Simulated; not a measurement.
# HgN2Cl2Rh, a composed functional +U: a self-consistent calculation at fixed positions

Program: an electronic-structure code (development build), plane waves with its own PAW datasets. The cell is a crystal's, with a point defect. It was generated, and needn't be a real material.

## Input

Lengths are in Å, energies in eV and positions fractional. Keys for the starting density, mixing and convergence are left out.

```yaml
crystal:
  lattice:
    - [4.251561, 4.07182, -0.092646]
    - [4.26078, -4.08104, -0.077929]
    - [0.085287, 0.007359, -4.096731]
  atoms:
    - { symbol: Hg, position: [0.010791, 0.035249, 0.950541] }
    - { symbol: "N", position: [0.235236, 0.735057, 0.990056] }
    - { symbol: "N", position: [0.757313, 0.225387, 0.020517] }
    - { symbol: Cl, position: [0.268865, 0.217261, 0.495207] }
    - { symbol: Cl, position: [0.746836, 0.746138, 0.503581] }
    - { symbol: Rh, position: [0.013773, 0.485567, 0.801432] }
kpoints:
  mp_grid: { grid: [3, 3, 5], shift: [0.0, 0.5, 0.5] }
magnetization:
  spin_polarized: false
scf:
  occupations: { method: fermi_dirac }
  lower_state_search: "off"
hamiltonian:
  pseudopotentials: { kind: paw }
  xc: { exchange: r2scan, correlation: pbesol }
  hubbard:
    projectors: all-electron-ortho-atomic
    sites: [{ species: Rh, l: d, u_eff: 2.91 }]
basis:
  ecutwfc: 500
```

## Result

- Free energy: -23198.6576 eV per cell, -3866.4429 eV per atom (its zero depends on the PAW datasets)
- Energy extrapolated to zero smearing: -23198.5375 eV per cell
- Valence electrons: 61
- k-points at the start of the run: 23
- Spin: not polarised

Electrons near each atom are the smooth valence density's integral over a sphere (radii in Å: Hg 1.40, N 1.02, Cl 1.28, Rh 1.40). The spheres may overlap, only waves up to 11 Å⁻¹ are summed, and the values aren't ionic charges.

| Atom | Electrons |
|---|---|
| Hg 1 | 18.95 |
| N 2 | 4.36 |
| N 3 | 4.57 |
| Cl 4 | 6.16 |
| Cl 5 | 6.12 |
| Rh 6 | 15.85 |

Eigenvalues of the Hubbard occupation matrices (for one spin):

- Rh 6 4d: 0.56 0.63 0.76 0.97 0.98

Long-wave Fourier components of the smooth valence density, as its integral over the cell times exp(-iG·r), in electrons:

| h k l | d, Å | Re | Im |
|---|---|---|---|
| 0 1 0 | 5.893 | 3.46 | -4.95 |
| 1 0 0 | 5.879 | 31.6 | -2.33 |
| 1 1 0 | 4.253 | -0.05 | -3.87 |
| 0 0 1 | 4.094 | 16.8 | 16.5 |
| 1 -1 0 | 4.076 | 3.79 | 3.83 |
| 1 0 1 | 3.409 | 19.3 | 13.9 |
| 0 1 1 | 3.404 | 9.47 | -10.2 |
| 0 1 -1 | 3.323 | 7.30 | 3.63 |
| 1 0 -1 | 3.312 | 15.6 | -16.1 |
| 1 1 1 | 3.012 | 22.5 | -8.69 |
| 0 2 0 | 2.946 | 8.64 | -6.48 |
| 2 0 0 | 2.940 | 9.46 | -3.15 |
| 1 -1 1 | 2.894 | -6.74 | -1.70 |
| 1 1 -1 | 2.891 | 19.4 | 4.55 |

This state isn't known to be the ground state.
